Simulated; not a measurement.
# S4Nb2Sn2, PBE +U with spin-orbit coupling: a self-consistent calculation at fixed positions

Program: an electronic-structure code (development build), plane waves with its own PAW datasets. The cell is strained, with displaced atoms. It was generated, and needn't be a real material.

## Input

Lengths are in Å, energies in eV and positions fractional. Keys for the starting density, mixing and convergence are left out.

```yaml
crystal:
  lattice:
    - [3.250407, -0.008538, -0.003845]
    - [-1.632598, 2.842879, 0.00715]
    - [-0.020092, 0.031542, 17.187889]
  atoms:
    - { symbol: S, position: [0.963887, 0.932625, 0.15187] }
    - { symbol: S, position: [0.033684, 0.992892, 0.667545] }
    - { symbol: S, position: [0.019464, 0.020423, 0.340259] }
    - { symbol: S, position: [0.003968, 0.961367, 0.836501] }
    - { symbol: Nb, position: [0.272393, 0.619467, 0.256441], spin: 1, spin_axis: [-0.00117, 0.00184, 1.0] }
    - { symbol: Nb, position: [0.625038, 0.294808, 0.746951], spin: -1, spin_axis: [-0.00117, 0.00184, 1.0] }
    - { symbol: Sn, position: [0.039491, 0.998131, 0.995329] }
    - { symbol: Sn, position: [0.944893, 0.993713, 0.500476] }
kpoints:
  mp_grid: { grid: [6, 6, 1], shift: [0.0, 0.0, 0.0] }
magnetization:
  noncollinear: true
  spin_orbit: true
scf:
  occupations: { method: cold, width: 0.029 }
hamiltonian:
  pseudopotentials: { kind: paw_fr }
  xc: pbe
  hubbard:
    projectors: all-electron-ortho-atomic
    sites: [{ species: Nb, l: d, u_eff: 2.97 }]
basis:
  ecutwfc: 420
```

## Result

- Free energy: -24765.7574 eV per cell, -3095.7197 eV per atom (its zero depends on the PAW datasets)
- Energy extrapolated to zero smearing: -24765.7574 eV per cell
- Valence electrons: 78
- k-points at the start of the run: 36
- Spin: spinor wavefunctions, with every site's spin moment under 0.01 μB

Electrons near each atom are the smooth valence density's integral over a sphere (radii in Å: S 1.32, Nb 1.40, Sn 1.40). The spheres may overlap, only waves up to 11 Å⁻¹ are summed, and the values aren't ionic charges.

| Atom | Electrons |
|---|---|
| S 1 | 5.39 |
| S 2 | 5.81 |
| S 3 | 5.72 |
| S 4 | 5.61 |
| Nb 5 | 11.60 |
| Nb 6 | 11.94 |
| Sn 7 | 12.14 |
| Sn 8 | 12.12 |

Eigenvalues of the Hubbard occupation matrices (spin and orbital together):

- Nb 5 4d: 0.34 0.34 0.38 0.38 0.41 0.41 0.48 0.48 0.53 0.53
- Nb 6 4d: 0.36 0.36 0.40 0.40 0.42 0.42 0.48 0.48 0.54 0.54

Long-wave Fourier components of the smooth valence density, as the integral over the cell of the density times exp(-iG·r), in electrons:

| h k l | d, Å | Re | Im |
|---|---|---|---|
| 0 0 1 | 17.188 | -0.39 | 0.83 |
| 0 0 2 | 8.594 | -7.34 | 1.09 |
| 0 0 3 | 5.729 | 1.97 | -0.69 |
| 0 0 4 | 4.297 | 28.9 | -0.04 |
| 0 0 5 | 3.438 | -3.56 | 2.27 |
| 0 0 6 | 2.865 | 12.4 | 2.37 |
| 0 1 0 | 2.839 | 18.2 | -0.10 |
| 1 -1 0 | 2.827 | 17.3 | -1.75 |
| 1 0 0 | 2.814 | 18.5 | -1.40 |
| 0 1 1 | 2.802 | 10.5 | 4.05 |
| 0 1 -1 | 2.799 | -10.0 | -2.70 |
| 1 -1 -1 | 2.791 | -10.9 | -5.48 |
| 1 -1 1 | 2.788 | 11.7 | -3.78 |
| 1 0 -1 | 2.777 | 10.3 | -0.49 |

This state isn't known to be the ground state.
